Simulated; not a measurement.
# CrP, PBE +U: a self-consistent calculation at fixed positions

Program: an electronic-structure code (development build), plane waves with its own PAW datasets. The cell is a known structure type with other elements put in, at an estimated volume. It was generated, and needn't be a real material.

## Input

Lengths are in Å, energies in eV and positions fractional. Keys for the starting density, mixing and convergence are left out.

```yaml
crystal:
  lattice:
    - [0.0, 2.49809892, 2.49809892]
    - [2.49809892, 0.0, 2.49809892]
    - [2.49809892, 2.49809892, 0.0]
  atoms:
    - { symbol: Cr, position: [0.0, 0.0, 0.0], spin: 3.0 }
    - { symbol: P, position: [0.5, 0.5, 0.5] }
kpoints:
  mp_grid: { grid: [6, 6, 6], shift: [0.0, 0.0, 0.0] }
magnetization:
  spin_polarized: true
scf:
  occupations: { method: fermi_dirac, width: 0.0391 }
hamiltonian:
  pseudopotentials: { kind: paw }
  xc: pbe
  hubbard:
    projectors: all-electron-ortho-atomic
    sites: [{ species: Cr, l: d, u_eff: 3.97 }]
basis:
  ecutwfc: 420
```

## Result

- Free energy: -4131.4014 eV per cell, -2065.7007 eV per atom (its zero depends on the PAW datasets)
- Energy extrapolated to zero smearing: -4131.3983 eV per cell
- Valence electrons: 19
- k-points at the start of the run: 16
- Spin: collinear
- Total spin moment of the cell: about 3.1 μB

Electrons near each atom are the smooth valence density's integral over a sphere (radii in Å: Cr 1.40, P 1.39). The spheres may overlap, only waves up to 11 Å⁻¹ are summed, and the values aren't ionic charges. The spin moments are the program's own, from other spheres that don't overlap.

| Atom | Electrons | Spin moment, μB |
|---|---|---|
| Cr 1 | 13.32 | 3.21 |
| P 2 | 4.72 | -0.39 |

Eigenvalues of the Hubbard occupation matrices (spin up; spin down):

- Cr 1 3d: 0.67 0.67 0.98 0.98 0.98; 0.06 0.06 0.06 0.23 0.23

Long-wave Fourier components of the smooth valence density, as the integral over the cell of the density times exp(-iG·r), in electrons:

| h k l | d, Å | Re | Im |
|---|---|---|---|
| 0 0 1 | 2.885 | 7.49 | 0.00 |
| 0 1 0 | 2.885 | 7.49 | 0.00 |
| 1 0 0 | 2.885 | 7.49 | 0.00 |
| 1 1 1 | 2.885 | 7.49 | 0.00 |
| 0 1 1 | 2.498 | 9.26 | 0.00 |
| 1 0 1 | 2.498 | 9.26 | 0.00 |
| 1 1 0 | 2.498 | 9.26 | 0.00 |
| 0 1 -1 | 1.766 | 5.78 | 0.00 |
| 1 0 -1 | 1.766 | 5.78 | 0.00 |
| 1 1 2 | 1.766 | 5.78 | 0.00 |
| 1 2 1 | 1.766 | 5.78 | 0.00 |
| 1 -1 0 | 1.766 | 5.78 | 0.00 |
| 2 1 1 | 1.766 | 5.78 | 0.00 |
| 0 1 2 | 1.506 | 4.76 | 0.00 |

This state isn't known to be the ground state.
